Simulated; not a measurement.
# Ag2Bi4, RPBE: a self-consistent calculation at fixed positions

Program: an electronic-structure code (development build), plane waves with its own PAW datasets. The cell is a known structure type with other elements put in, at an estimated volume, with no exact symmetry. It was generated, and needn't be a real material.

## Input

Lengths are in Å, energies in eV and positions fractional. Keys for the starting density, mixing and convergence are left out.

```yaml
crystal:
  lattice:
    - [4.41400569, 0.00486524, -0.0041902]
    - [2.19743766, -8.6549853, -0.00173028]
    - [0.00415148, 0.00018365, -4.38866894]
  atoms:
    - { symbol: Ag, position: [0.064093, 0.77717, 0.750498] }
    - { symbol: Ag, position: [0.888219, 0.218887, 0.248734] }
    - { symbol: Bi, position: [0.752925, 0.505295, 0.762529] }
    - { symbol: Bi, position: [0.24613, 0.5274, 0.237195] }
    - { symbol: Bi, position: [0.426462, 0.126599, 0.735167] }
    - { symbol: Bi, position: [0.570768, 0.897878, 0.238674] }
kpoints:
  mp_grid: { grid: [4, 2, 4], shift: [0.0, 0.5, 0.5] }
magnetization:
  spin_polarized: false
scf:
  occupations: { method: fermi_dirac }
  lower_state_search: "off"
hamiltonian:
  pseudopotentials: { kind: paw }
  xc: rpbe
basis:
  ecutwfc: 420
```

## Result

- Free energy: -64843.8133 eV per cell, -10807.3022 eV per atom (its zero depends on the PAW datasets)
- Energy extrapolated to zero smearing: -64843.7567 eV per cell
- Valence electrons: 98
- k-points at the start of the run: 16
- Spin: not polarised

Electrons near each atom are the smooth valence density's integral over a sphere (radii in Å: Ag 1.40, Bi 1.40). The spheres may overlap, only waves up to 11 Å⁻¹ are summed, and the values aren't ionic charges.

| Atom | Electrons |
|---|---|
| Ag 1 | 17.96 |
| Ag 2 | 17.91 |
| Bi 3 | 12.84 |
| Bi 4 | 12.84 |
| Bi 5 | 12.81 |
| Bi 6 | 12.81 |

Long-wave Fourier components of the smooth valence density, as its integral over the cell times exp(-iG·r), in electrons:

| h k l | d, Å | Re | Im |
|---|---|---|---|
| 0 1 0 | 8.657 | -0.05 | 1.29 |
| 0 0 1 | 4.389 | 1.66 | -0.02 |
| 0 2 0 | 4.329 | -5.29 | -5.47 |
| 1 0 0 | 4.279 | 7.25 | 3.75 |
| 1 1 0 | 4.275 | 0.95 | 4.61 |
| 0 1 -1 | 3.915 | 12.9 | 2.72 |
| 0 1 1 | 3.914 | -16.2 | -0.34 |
| 1 -1 0 | 3.510 | -18.7 | -2.16 |
| 1 2 0 | 3.502 | -28.8 | -1.07 |
| 0 2 -1 | 3.082 | -3.12 | 3.25 |
| 0 2 1 | 3.082 | 5.72 | -1.20 |
| 1 0 1 | 3.067 | 4.57 | 2.65 |
| 1 1 1 | 3.065 | -6.71 | -4.77 |
| 1 0 -1 | 3.061 | -3.97 | -1.42 |

This state isn't known to be the ground state.
